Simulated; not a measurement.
# Ga2Si2O6, PBE: a self-consistent calculation at fixed positions

Program: an electronic-structure code (development build), plane waves with its own PAW datasets. The cell is a known structure type with other elements put in, then strained and with its atoms displaced. It was generated, and needn't be a real material.

## Input

Lengths are in Å, energies in eV and positions fractional. Keys for the starting density, mixing and convergence are left out.

```yaml
crystal:
  lattice:
    - [2.33045, 4.204849, -0.026]
    - [-2.488449, 4.29607, 0.077039]
    - [-0.053975, -2.803142, 5.033249]
  atoms:
    - { symbol: Ga, position: [0.01481, 0.000384, 0.020818] }
    - { symbol: Ga, position: [0.51471, 0.508846, 0.517333] }
    - { symbol: Si, position: [0.253271, 0.241092, 0.749628] }
    - { symbol: Si, position: [0.747026, 0.74103, 0.238665] }
    - { symbol: O, position: [0.535937, 0.273751, 0.731845] }
    - { symbol: O, position: [0.967273, 0.538225, 0.753454] }
    - { symbol: O, position: [0.264613, 0.933934, 0.755095] }
    - { symbol: O, position: [0.460662, 0.750219, 0.255673] }
    - { symbol: O, position: [0.055829, 0.438628, 0.230615] }
    - { symbol: O, position: [0.755205, 0.051214, 0.239025] }
kpoints:
  mp_grid: { grid: [5, 4, 4], shift: [0.0, 0.0, 0.0] }
magnetization:
  spin_polarized: false
scf:
  occupations: { method: gaussian, width: 0.0383 }
  lower_state_search: "off"
hamiltonian:
  pseudopotentials: { kind: paw }
  xc: pbe
basis:
  ecutwfc: 420
```

## Result

- Free energy: -12239.6838 eV per cell, -1223.9684 eV per atom (its zero depends on the PAW datasets)
- Energy extrapolated to zero smearing: -12239.6826 eV per cell
- Valence electrons: 70
- k-points at the start of the run: 42
- Spin: not polarised

Electrons near each atom are the smooth valence density's integral over a sphere (radii in Å: Ga 1.40, Si 1.40, O 0.95). The spheres may overlap, only waves up to 11 Å⁻¹ are summed, and the values aren't ionic charges.

| Atom | Electrons |
|---|---|
| Ga 1 | 12.35 |
| Ga 2 | 12.37 |
| Si 3 | 8.56 |
| Si 4 | 8.49 |
| O 5 | 5.94 |
| O 6 | 6.02 |
| O 7 | 5.92 |
| O 8 | 6.05 |
| O 9 | 5.95 |
| O 10 | 5.88 |

Long-wave Fourier components of the smooth valence density, as its integral over the cell times exp(-iG·r), in electrons:

| h k l | d, Å | Re | Im |
|---|---|---|---|
| 0 0 1 | 5.047 | 0.67 | -0.19 |
| 0 1 0 | 4.144 | -0.94 | 0.33 |
| 1 1 -1 | 4.079 | -0.41 | 0.11 |
| 1 0 0 | 3.947 | -0.45 | -0.80 |
| 1 1 0 | 3.722 | 13.0 | -2.79 |
| 1 0 -1 | 3.668 | 13.3 | 0.91 |
| 0 1 -1 | 3.644 | 13.3 | 2.99 |
| 0 1 1 | 2.890 | 22.1 | -3.33 |
| 1 1 -2 | 2.811 | 20.1 | 1.85 |
| 1 0 1 | 2.746 | 23.8 | -3.87 |
| 0 0 2 | 2.523 | -9.04 | -5.66 |
| 1 2 -1 | 2.481 | 5.77 | 0.03 |
| 1 1 1 | 2.478 | -0.98 | 0.39 |
| 1 0 -2 | 2.477 | -0.44 | 1.14 |

This state isn't known to be the ground state.
